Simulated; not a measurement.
# Fe2O6Bi2, PBE +U: a self-consistent calculation at fixed positions

Program: an electronic-structure code (development build), plane waves with its own PAW datasets. The cell is a known structure type with other elements put in, at an estimated volume. It was generated, and needn't be a real material.

## Input

Lengths are in Å, energies in eV and positions fractional. Keys for the starting density, mixing and convergence are left out.

```yaml
crystal:
  lattice:
    - [4.08835447, 0.0, 0.0]
    - [0.0, 4.08835447, 0.0]
    - [0.0, 0.0, 8.17670894]
  atoms:
    - { symbol: Fe, position: [0.0, 0.0, 0.0], spin: 5.0 }
    - { symbol: Fe, position: [0.0, 0.0, 0.5], spin: -5.0 }
    - { symbol: O, position: [0.5, 0.0, 0.0] }
    - { symbol: O, position: [0.5, 0.0, 0.5] }
    - { symbol: O, position: [0.0, 0.5, 0.0] }
    - { symbol: O, position: [0.0, 0.5, 0.5] }
    - { symbol: O, position: [0.0, 0.0, 0.25] }
    - { symbol: O, position: [0.0, 0.0, 0.75] }
    - { symbol: Bi, position: [0.5, 0.5, 0.25] }
    - { symbol: Bi, position: [0.5, 0.5, 0.75] }
kpoints:
  mp_grid: { grid: [5, 5, 3], shift: [0.0, 0.0, 0.5] }
magnetization:
  spin_polarized: true
scf:
  occupations: { method: fermi_dirac }
hamiltonian:
  pseudopotentials: { kind: paw }
  xc: pbe
  hubbard:
    projectors: all-electron-ortho-atomic
    sites: [{ species: Fe, l: d, u_eff: 1.66 }]
basis:
  ecutwfc: 420
```

## Result

- Free energy: -37151.3201 eV per cell, -3715.1320 eV per atom (its zero depends on the PAW datasets)
- Energy extrapolated to zero smearing: -37151.2845 eV per cell
- Valence electrons: 98
- k-points at the start of the run: 12
- Spin: collinear
- Total spin moment of the cell: about 0.0 μB

Electrons near each atom are the smooth valence density's integral over a sphere (radii in Å: Fe 1.40, O 0.95, Bi 1.40). The spheres may overlap, only waves up to 11 Å⁻¹ are summed, and the values aren't ionic charges. The spin moments are the program's own, from other spheres that don't overlap.

| Atom | Electrons | Spin moment, μB |
|---|---|---|
| Fe 1 | 15.66 | 3.76 |
| Fe 2 | 15.66 | -3.76 |
| O 3 | 5.56 | 0.15 |
| O 4 | 5.56 | -0.15 |
| O 5 | 5.56 | 0.15 |
| O 6 | 5.56 | -0.15 |
| O 7 | 5.57 | 0.00 |
| O 8 | 5.57 | 0.00 |
| Bi 9 | 12.28 | 0.00 |
| Bi 10 | 12.28 | 0.00 |

Long-wave Fourier components of the smooth valence density, as its integral over the cell times exp(-iG·r), in electrons:

| h k l | d, Å | Re | Im |
|---|---|---|---|
| 0 0 2 | 4.088 | 16.0 | 0.00 |
| 0 1 0 | 4.088 | 16.0 | 0.00 |
| 1 0 0 | 4.088 | 16.0 | 0.00 |
| 0 1 2 | 2.891 | 28.0 | 0.00 |
| 0 1 -2 | 2.891 | 28.0 | 0.00 |
| 1 0 2 | 2.891 | 28.0 | 0.00 |
| 1 0 -2 | 2.891 | 28.0 | 0.00 |
| 1 1 0 | 2.891 | 28.1 | 0.00 |
| 1 -1 0 | 2.891 | 28.1 | 0.00 |
| 1 1 2 | 2.360 | -14.5 | 0.00 |
| 1 1 -2 | 2.360 | -14.5 | 0.00 |
| 1 -1 2 | 2.360 | -14.5 | 0.00 |
| 1 -1 -2 | 2.360 | -14.5 | 0.00 |
| 0 0 4 | 2.044 | 44.7 | 0.00 |

This state isn't known to be the ground state.
